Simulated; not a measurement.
# AlB2Be2, a composed functional: a self-consistent calculation at fixed positions

Program: an electronic-structure code (development build), plane waves with its own PAW datasets. The cell is a known structure type with other elements put in, then strained and with its atoms displaced. It was generated, and needn't be a real material.

## Input

Lengths are in Å, energies in eV and positions fractional. Keys for the starting density, mixing and convergence are left out.

```yaml
crystal:
  lattice:
    - [2.725213, -0.022783, 0.01725]
    - [1.405831, -5.081459, -0.041149]
    - [-0.017073, -0.025965, -2.654449]
  atoms:
    - { symbol: Al, position: [0.003308, 0.996933, 0.998642] }
    - { symbol: B, position: [0.188759, 0.605047, 0.995091] }
    - { symbol: B, position: [0.796343, 0.425012, 0.994203] }
    - { symbol: Be, position: [0.371156, 0.300426, 0.497749] }
    - { symbol: Be, position: [0.630628, 0.709264, 0.514848] }
kpoints:
  mp_grid: { grid: [4, 2, 4], shift: [0, 0, 0] }
magnetization:
  spin_polarized: false
scf:
  occupations: { method: fermi_dirac }
hamiltonian:
  pseudopotentials: { kind: paw }
  xc:
    exchange: pbe
    correlation: pbe
    exx: { coeff: 0.365, omega: 0.248 }
basis:
  ecutwfc: 420
```

## Result

The hybrid ran on the mesh above. Its free energy and density were then corrected to a 7×4×7 mesh, by adding the change that a PBE run showed between the two meshes.

- Free energy: -1033.5402 eV per cell, -206.7080 eV per atom (its zero depends on the PAW datasets)
- Valence electrons: 13
- k-points at the start of the run: 20
- Spin: not polarised

Electrons near each atom are the smooth valence density's integral over a sphere (radii in Å: Al 1.40, B 1.15, Be 1.31). The spheres may overlap, only waves up to 11 Å⁻¹ are summed, and the values aren't ionic charges.

| Atom | Electrons |
|---|---|
| Al 1 | 2.99 |
| B 2 | 3.82 |
| B 3 | 3.73 |
| Be 4 | 2.86 |
| Be 5 | 3.11 |

Long-wave Fourier components of the smooth valence density, as its integral over the cell times exp(-iG·r), in electrons:

| h k l | d, Å | Re | Im |
|---|---|---|---|
| 0 1 0 | 5.069 | -2.94 | 0.45 |
| 0 0 1 | 2.654 | 1.89 | 0.14 |
| 1 1 0 | 2.643 | 0.42 | -0.01 |
| 1 0 0 | 2.620 | 0.50 | 0.04 |
| 0 2 0 | 2.534 | 0.48 | -0.15 |
| 0 1 1 | 2.370 | -1.44 | 0.09 |
| 0 1 -1 | 2.332 | -1.32 | 0.22 |
| 1 2 0 | 2.139 | -0.86 | 0.14 |
| 1 -1 0 | 2.104 | -1.01 | -0.17 |
| 1 0 -1 | 1.881 | 0.26 | -0.01 |
| 1 1 -1 | 1.880 | 0.10 | 0.01 |
| 1 1 1 | 1.866 | 0.10 | 0.02 |
| 0 2 1 | 1.851 | 0.17 | -0.07 |
| 1 0 1 | 1.848 | 0.17 | 0.00 |

This state isn't known to be the ground state.
